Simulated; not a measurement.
# Ge2O10Na2Ta2, PBE: a self-consistent calculation at fixed positions

Program: an electronic-structure code (development build), plane waves with its own PAW datasets. The cell is strained, with displaced atoms. It was generated, and needn't be a real material.

## Input

Lengths are in Å, energies in eV and positions fractional. Keys for the starting density, mixing and convergence are left out.

```yaml
crystal:
  lattice:
    - [3.542771, 4.740556, -0.035116]
    - [3.515037, -4.719267, 0.008536]
    - [3.23295, 0.042547, -6.830287]
  atoms:
    - { symbol: Ge, position: [0.298856, 0.657725, 0.758187] }
    - { symbol: Ge, position: [0.67793, 0.322806, 0.248668] }
    - { symbol: O, position: [0.305504, 0.903295, 0.886278] }
    - { symbol: O, position: [0.12074, 0.689883, 0.600028] }
    - { symbol: O, position: [0.693189, 0.113886, 0.124069] }
    - { symbol: O, position: [0.883737, 0.269084, 0.395357] }
    - { symbol: Na, position: [0.338208, 0.676329, 0.261803] }
    - { symbol: Na, position: [0.664913, 0.326646, 0.764943] }
    - { symbol: O, position: [0.071094, 0.93413, 0.248705] }
    - { symbol: O, position: [0.946174, 0.053339, 0.753963] }
    - { symbol: Ta, position: [0.990991, 0.006192, 0.019034] }
    - { symbol: Ta, position: [0.987128, 0.012918, 0.503702] }
    - { symbol: O, position: [0.653668, 0.783427, 0.584736] }
    - { symbol: O, position: [0.250543, 0.369384, 0.913773] }
    - { symbol: O, position: [0.3745, 0.240751, 0.427579] }
    - { symbol: O, position: [0.736251, 0.635567, 0.101877] }
kpoints:
  mp_grid: { grid: [4, 4, 3], shift: [0.0, 0.5, 0.5] }
magnetization:
  spin_polarized: false
scf:
  occupations: { method: fermi_dirac }
  lower_state_search: "off"
hamiltonian:
  pseudopotentials: { kind: paw }
  xc: pbe
basis:
  ecutwfc: 420
```

## Result

- Free energy: -37111.7364 eV per cell, -2319.4835 eV per atom (its zero depends on the PAW datasets)
- Energy extrapolated to zero smearing: -37111.7364 eV per cell
- Valence electrons: 132
- k-points at the start of the run: 24
- Spin: not polarised

Electrons near each atom are the smooth valence density's integral over a sphere (radii in Å: Ge 1.40, O 0.95, Na 1.40, Ta 1.40). The spheres may overlap, only waves up to 11 Å⁻¹ are summed, and the values aren't ionic charges.

| Atom | Electrons |
|---|---|
| Ge 1 | 14.17 |
| Ge 2 | 14.55 |
| O 3 | 5.62 |
| O 4 | 5.66 |
| O 5 | 5.78 |
| O 6 | 5.78 |
| Na 7 | 8.23 |
| Na 8 | 8.19 |
| O 9 | 5.78 |
| O 10 | 5.75 |
| Ta 11 | 11.43 |
| Ta 12 | 11.86 |
| O 13 | 5.75 |
| O 14 | 5.80 |
| O 15 | 5.71 |
| O 16 | 5.73 |

Long-wave Fourier components of the smooth valence density, as its integral over the cell times exp(-iG·r), in electrons:

| h k l | d, Å | Re | Im |
|---|---|---|---|
| 0 0 1 | 6.818 | -0.42 | -1.49 |
| 1 0 0 | 5.286 | 9.64 | 0.59 |
| 0 1 0 | 5.279 | 11.2 | -2.14 |
| 1 0 1 | 5.188 | 14.2 | 1.08 |
| 0 1 1 | 5.142 | -13.2 | -2.30 |
| 1 -1 0 | 4.730 | 1.26 | 2.56 |
| 1 -1 1 | 3.903 | -11.0 | -2.44 |
| 1 -1 -1 | 3.869 | 12.0 | -1.27 |
| 0 1 -1 | 3.604 | 12.8 | 1.61 |
| 1 0 -1 | 3.593 | -18.8 | -1.67 |
| 1 1 1 | 3.526 | -3.46 | -4.49 |
| 1 0 2 | 3.502 | 37.3 | -3.11 |
| 0 1 2 | 3.475 | 36.7 | -4.01 |
| 0 0 2 | 3.409 | -16.9 | 0.56 |

This state isn't known to be the ground state.
